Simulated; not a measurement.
# F6ReYP2, r2SCAN: a self-consistent calculation at fixed positions

Program: an electronic-structure code (development build), plane waves with its own PAW datasets. The cell is a known structure type with other elements put in, at an estimated volume. It was generated, and needn't be a real material.

## Input

Lengths are in Å, energies in eV and positions fractional. Keys for the starting density, mixing and convergence are left out.

```yaml
crystal:
  lattice:
    - [0.0, 4.000202, 4.000202]
    - [4.000202, 0.0, 4.000202]
    - [4.000202, 4.000202, 0.0]
  atoms:
    - { symbol: F, position: [0.756, 0.244, 0.244] }
    - { symbol: F, position: [0.244, 0.756, 0.244] }
    - { symbol: F, position: [0.244, 0.756, 0.756] }
    - { symbol: F, position: [0.756, 0.244, 0.756] }
    - { symbol: F, position: [0.244, 0.244, 0.756] }
    - { symbol: F, position: [0.756, 0.756, 0.244] }
    - { symbol: Re, position: [0.5, 0.5, 0.5] }
    - { symbol: "Y", position: [0.0, 0.0, 0.0] }
    - { symbol: P, position: [0.25, 0.25, 0.25] }
    - { symbol: P, position: [0.75, 0.75, 0.75] }
kpoints:
  mp_grid: { grid: [4, 4, 4], shift: [0.0, 0.0, 0.0] }
magnetization:
  spin_polarized: false
scf:
  occupations: { method: methfessel_paxton, width: 0.078 }
  lower_state_search: "off"
hamiltonian:
  pseudopotentials: { kind: paw }
  xc: r2scan
basis:
  ecutwfc: 500
```

## Result

- Free energy: -21110.1666 eV per cell, -2111.0167 eV per atom (its zero depends on the PAW datasets)
- Energy extrapolated to zero smearing: -21110.1672 eV per cell
- Valence electrons: 78
- k-points at the start of the run: 8
- Spin: not polarised

Electrons near each atom are the smooth valence density's integral over a sphere (radii in Å: F 0.96, Re 1.40, Y 1.40, P 1.39). The spheres may overlap, only waves up to 11 Å⁻¹ are summed, and the values aren't ionic charges.

| Atom | Electrons |
|---|---|
| F 1 | 6.84 |
| F 2 | 6.84 |
| F 3 | 6.84 |
| F 4 | 6.84 |
| F 5 | 6.84 |
| F 6 | 6.84 |
| Re 7 | 13.66 |
| Y 8 | 10.22 |
| P 9 | 3.85 |
| P 10 | 3.85 |

Long-wave Fourier components of the smooth valence density, as its integral over the cell times exp(-iG·r), in electrons:

| h k l | d, Å | Re | Im |
|---|---|---|---|
| 0 0 1 | 4.619 | -2.10 | 0.00 |
| 0 1 0 | 4.619 | -2.10 | 0.00 |
| 1 0 0 | 4.619 | -2.10 | 0.00 |
| 1 1 1 | 4.619 | -2.10 | 0.00 |
| 0 1 1 | 4.000 | 24.0 | 0.00 |
| 1 0 1 | 4.000 | 24.0 | 0.00 |
| 1 1 0 | 4.000 | 24.0 | 0.00 |
| 0 1 -1 | 2.829 | 4.96 | 0.00 |
| 1 0 -1 | 2.829 | 4.96 | 0.00 |
| 1 1 2 | 2.829 | 4.96 | 0.00 |
| 1 2 1 | 2.829 | 4.96 | 0.00 |
| 1 -1 0 | 2.829 | 4.96 | 0.00 |
| 2 1 1 | 2.829 | 4.96 | 0.00 |
| 0 1 2 | 2.412 | -2.58 | 0.00 |

This state isn't known to be the ground state.
